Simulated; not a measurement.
# OsO2H2, PBE: a self-consistent calculation at fixed positions

Program: an electronic-structure code (development build), plane waves with its own PAW datasets. The system is an isolated atom, molecule or cluster in a periodic box.

## Input

Lengths are in Å, energies in eV and positions fractional. Keys for the starting density, mixing and convergence are left out.

```yaml
crystal:
  lattice:
    - [15.196657, 0.0, 0.0]
    - [0.0, 12.035703, 0.0]
    - [0.0, 0.0, 11.946351]
  atoms:
    - { symbol: Os, position: [0.4841911, 0.464671043, 0.515880774] }
    - { symbol: O, position: [0.353876176, 0.493012041, 0.472977997] }
    - { symbol: H, position: [0.344163908, 0.565447832, 0.437802379] }
    - { symbol: O, position: [0.61657079, 0.434552168, 0.562197621] }
    - { symbol: H, position: [0.655836092, 0.494681564, 0.544162758] }
kpoints:
  mp_grid: { grid: [1, 1, 1], shift: [0.0, 0.0, 0.0] }
magnetization:
  spin_polarized: false
scf:
  occupations: { method: fermi_dirac }
  lower_state_search: "off"
hamiltonian:
  pseudopotentials: { kind: paw }
  xc: pbe
basis:
  ecutwfc: 420
```

## Result

- Free energy: -12543.4202 eV per cell, -2508.6840 eV per atom (its zero depends on the PAW datasets)
- Energy extrapolated to zero smearing: -12543.2132 eV per cell
- Valence electrons: 30
- k-points at the start of the run: 1
- Spin: not polarised

Electrons near each atom are the smooth valence density's integral over a sphere (radii in Å: Os 1.40, O 0.95, H 0.66). The spheres may overlap, only waves up to 11 Å⁻¹ are summed, and the values aren't ionic charges.

| Atom | Electrons |
|---|---|
| Os 1 | 14.22 |
| O 2 | 5.70 |
| H 3 | 1.01 |
| O 4 | 5.70 |
| H 5 | 1.06 |

Long-wave Fourier components of the smooth valence density, as its integral over the cell times exp(-iG·r), in electrons:

| h k l | d, Å | Re | Im |
|---|---|---|---|
| 1 0 0 | 15.197 | -24.6 | -2.30 |
| 0 1 0 | 12.036 | -28.1 | -5.84 |
| 0 0 1 | 11.946 | -28.3 | 2.75 |
| 1 1 0 | 9.435 | 24.3 | 7.53 |
| 1 -1 0 | 9.435 | 21.6 | -2.56 |
| 1 0 1 | 9.392 | 20.6 | -0.09 |
| 1 0 -1 | 9.392 | 25.8 | 4.95 |
| 0 1 1 | 8.479 | 27.7 | 3.00 |
| 0 1 -1 | 8.479 | 25.2 | 7.90 |
| 2 0 0 | 7.598 | 12.6 | 2.59 |
| 1 1 1 | 7.404 | -21.5 | -4.49 |
| 1 1 -1 | 7.404 | -24.3 | -10.2 |
| 1 -1 1 | 7.404 | -17.1 | 3.86 |
| 1 -1 -1 | 7.404 | -23.9 | 0.42 |

This state isn't known to be the ground state.
